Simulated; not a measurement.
# K2Cu2O4, r2SCAN +U: a self-consistent calculation at fixed positions

Program: an electronic-structure code (development build), plane waves with its own PAW datasets. The cell matches entry 1527505 of the Crystallography Open Database, at 1.033 times its volume per atom.

## Input

Lengths are in Å, energies in eV and positions fractional. Keys for the starting density, mixing and convergence are left out.

```yaml
crystal:
  lattice:
    - [2.20884634, 5.93911774, 0.0]
    - [2.20884634, -5.93911774, 0.0]
    - [0.0, 0.0, -5.47915202]
  atoms:
    - { symbol: K, position: [0.3, 0.7, 0.75] }
    - { symbol: K, position: [0.7, 0.3, 0.25] }
    - { symbol: Cu, position: [0.0, 0.0, 0.75], spin: 1.0 }
    - { symbol: Cu, position: [0.0, 0.0, 0.25], spin: -1.0 }
    - { symbol: O, position: [0.106, 0.894, 0.0] }
    - { symbol: O, position: [0.894, 0.106, 0.5] }
    - { symbol: O, position: [0.894, 0.106, 0.0] }
    - { symbol: O, position: [0.106, 0.894, 0.5] }
kpoints:
  mp_grid: { grid: [4, 4, 4], shift: [0.5, 0.5, 0.0] }
magnetization:
  spin_polarized: true
scf:
  occupations: { method: gaussian, width: 0.1942 }
hamiltonian:
  pseudopotentials: { kind: paw }
  xc: r2scan
  hubbard:
    projectors: all-electron-ortho-atomic
    sites:
      - { species: Cu, l: d, u_eff: 5.87 }
      - { species: O, l: p, u_eff: 5.86 }
basis:
  ecutwfc: 500
```

## Result

- Free energy: -18609.3548 eV per cell, -2326.1694 eV per atom (its zero depends on the PAW datasets)
- Energy extrapolated to zero smearing: -18609.3548 eV per cell
- Valence electrons: 80
- k-points at the start of the run: 32 (the crystal's symmetry wasn't imposed)
- Spin: collinear
- Total spin moment of the cell: about 0.0 μB

Electrons near each atom are the smooth valence density's integral over a sphere (radii in Å: K 1.40, Cu 1.40, O 0.95). The spheres may overlap, only waves up to 11 Å⁻¹ are summed, and the values aren't ionic charges. The spin moments are the program's own, from other spheres that don't overlap.

| Atom | Electrons | Spin moment, μB |
|---|---|---|
| K 1 | 7.86 | 0.00 |
| K 2 | 7.86 | 0.00 |
| Cu 3 | 19.55 | 0.64 |
| Cu 4 | 19.55 | -0.64 |
| O 5 | 5.60 | -0.67 |
| O 6 | 5.60 | 0.67 |
| O 7 | 5.76 | -0.03 |
| O 8 | 5.76 | 0.03 |

Long-wave Fourier components of the smooth valence density, as its integral over the cell times exp(-iG·r), in electrons:

| h k l | d, Å | Re | Im |
|---|---|---|---|
| 1 -1 0 | 5.939 | 28.1 | 0.00 |
| 1 0 0 | 4.141 | 44.9 | 0.00 |
| 0 1 0 | 4.141 | 44.9 | 0.00 |
| 1 -1 1 | 4.027 | -7.35 | 0.41 |
| 1 -1 -1 | 4.027 | 7.35 | 0.41 |
| 1 0 1 | 3.303 | 10.5 | 0.25 |
| 1 0 -1 | 3.303 | -10.5 | 0.25 |
| 0 1 1 | 3.303 | -10.5 | -0.25 |
| 0 1 -1 | 3.303 | 10.5 | -0.25 |
| 2 -2 0 | 2.970 | 15.4 | 0.00 |
| 2 -1 0 | 2.949 | 29.1 | 0.00 |
| 1 -2 0 | 2.949 | 29.1 | 0.00 |
| 0 0 2 | 2.740 | -19.7 | 0.06 |
| 2 -2 1 | 2.611 | 8.24 | 0.05 |

This state isn't known to be the ground state.
